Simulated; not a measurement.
# RuNaO2, r2SCAN: a self-consistent calculation at fixed positions

Program: an electronic-structure code (development build), plane waves with its own PAW datasets. The cell matches entry 4343904 of the Crystallography Open Database, at 0.962 times its volume per atom.

## Input

Lengths are in Å, energies in eV and positions fractional. Keys for the starting density, mixing and convergence are left out.

```yaml
crystal:
  lattice:
    - [1.48965673, 0.86005665, 5.42643886]
    - [-1.48965673, 0.86005665, 5.42643886]
    - [0.0, -1.72010343, 5.42643886]
  atoms:
    - { symbol: Ru, position: [0.5, 0.5, 0.5] }
    - { symbol: Na, position: [0.0, 0.0, 0.0] }
    - { symbol: O, position: [0.235, 0.235, 0.235] }
    - { symbol: O, position: [0.765, 0.765, 0.765] }
kpoints:
  mp_grid: { grid: [7, 7, 7], shift: [0.5, 0.5, 0.5] }
magnetization:
  spin_polarized: false
scf:
  occupations: { method: gaussian, width: 0.0431 }
  lower_state_search: "off"
hamiltonian:
  pseudopotentials: { kind: paw }
  xc: r2scan
basis:
  ecutwfc: 500
```

## Result

- Free energy: -8516.1999 eV per cell, -2129.0500 eV per atom (its zero depends on the PAW datasets)
- Energy extrapolated to zero smearing: -8516.1965 eV per cell
- Valence electrons: 37
- k-points at the start of the run: 44
- Spin: not polarised

Electrons near each atom are the smooth valence density's integral over a sphere (radii in Å: Ru 1.40, Na 1.40, O 0.95). The spheres may overlap, only waves up to 11 Å⁻¹ are summed, and the values aren't ionic charges.

| Atom | Electrons |
|---|---|
| Ru 1 | 15.61 |
| Na 2 | 8.54 |
| O 3 | 5.78 |
| O 4 | 5.78 |

Long-wave Fourier components of the smooth valence density, as its integral over the cell times exp(-iG·r), in electrons:

| h k l | d, Å | Re | Im |
|---|---|---|---|
| 1 1 1 | 5.426 | -8.52 | 0.00 |
| 2 2 2 | 2.713 | 7.93 | 0.00 |
| 0 1 0 | 2.548 | -1.22 | 0.00 |
| 1 0 0 | 2.548 | -1.22 | 0.00 |
| 0 0 1 | 2.548 | -1.22 | 0.00 |
| 0 1 1 | 2.459 | 6.35 | 0.00 |
| 1 0 1 | 2.459 | 6.35 | 0.00 |
| 1 1 0 | 2.459 | 6.35 | 0.00 |
| 1 1 2 | 2.179 | 18.6 | 0.00 |
| 1 2 1 | 2.179 | 18.6 | 0.00 |
| 2 1 1 | 2.179 | 18.6 | 0.00 |
| 1 2 2 | 2.022 | 2.14 | 0.00 |
| 2 1 2 | 2.022 | 2.14 | 0.00 |
| 2 2 1 | 2.022 | 2.14 | 0.00 |

This state isn't known to be the ground state.
